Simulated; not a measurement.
# Ba3Bi3Na3, LDA with spin-orbit coupling: a self-consistent calculation at fixed positions

Program: an electronic-structure code (development build), plane waves with its own PAW datasets. The cell is strained, with displaced atoms. It was generated, and needn't be a real material.

## Input

Lengths are in Å, energies in eV and positions fractional. Keys for the starting density, mixing and convergence are left out.

```yaml
crystal:
  lattice:
    - [4.424997, 7.570151, 0.054794]
    - [-4.444573, 7.581453, -0.026783]
    - [0.048342, 0.009584, 5.153993]
  atoms:
    - { symbol: Ba, position: [0.388376, 0.614039, 0.968788] }
    - { symbol: Ba, position: [0.583535, 0.99762, 0.00939] }
    - { symbol: Ba, position: [0.030163, 0.3996, 0.004923] }
    - { symbol: Bi, position: [0.987538, 0.007895, 0.011678] }
    - { symbol: Na, position: [0.24359, 0.984205, 0.459466] }
    - { symbol: Na, position: [0.012823, 0.735827, 0.477371] }
    - { symbol: Na, position: [0.778799, 0.227079, 0.500343] }
    - { symbol: Bi, position: [0.656363, 0.691015, 0.487169] }
    - { symbol: Bi, position: [0.344734, 0.356149, 0.46142] }
kpoints:
  mp_grid: { grid: [3, 3, 4], shift: [0.0, 0.0, 0.0] }
magnetization:
  noncollinear: true
  spin_orbit: true
scf:
  occupations: { method: fermi_dirac }
hamiltonian:
  pseudopotentials: { kind: paw_fr }
  xc: lda
basis:
  ecutwfc: 420
```

## Result

- Free energy: -58136.5372 eV per cell, -6459.6152 eV per atom (its zero depends on the PAW datasets)
- Energy extrapolated to zero smearing: -58136.5261 eV per cell
- Valence electrons: 102
- k-points at the start of the run: 19
- Spin: spinor wavefunctions, with every site's spin moment under 0.01 μB

Electrons near each atom are the smooth valence density's integral over a sphere (radii in Å: Ba 1.40, Bi 1.40, Na 1.40). The spheres may overlap, only waves up to 11 Å⁻¹ are summed, and the values aren't ionic charges.

| Atom | Electrons |
|---|---|
| Ba 1 | 7.34 |
| Ba 2 | 7.33 |
| Ba 3 | 7.32 |
| Bi 4 | 13.00 |
| Na 5 | 8.28 |
| Na 6 | 8.28 |
| Na 7 | 8.25 |
| Bi 8 | 12.98 |
| Bi 9 | 13.01 |

Long-wave Fourier components of the smooth valence density, as the integral over the cell of the density times exp(-iG·r), in electrons:

| h k l | d, Å | Re | Im |
|---|---|---|---|
| 0 1 0 | 7.662 | 4.46 | 2.90 |
| 1 0 0 | 7.645 | 3.28 | -2.38 |
| 1 1 0 | 7.576 | 4.81 | 2.36 |
| 0 0 1 | 5.153 | -15.4 | -7.15 |
| 1 -1 0 | 4.434 | 16.1 | 4.89 |
| 1 2 0 | 4.394 | 20.7 | -10.8 |
| 2 1 0 | 4.384 | 20.4 | 1.41 |
| 1 0 1 | 4.309 | 7.66 | -1.44 |
| 0 1 -1 | 4.304 | 11.4 | -0.99 |
| 1 1 1 | 4.268 | 8.49 | 1.19 |
| 1 1 -1 | 4.253 | 6.30 | -2.36 |
| 0 1 1 | 4.248 | 9.68 | -4.27 |
| 1 0 -1 | 4.238 | 12.6 | -0.02 |
| 0 2 0 | 3.831 | 0.32 | 0.06 |

This state isn't known to be the ground state.
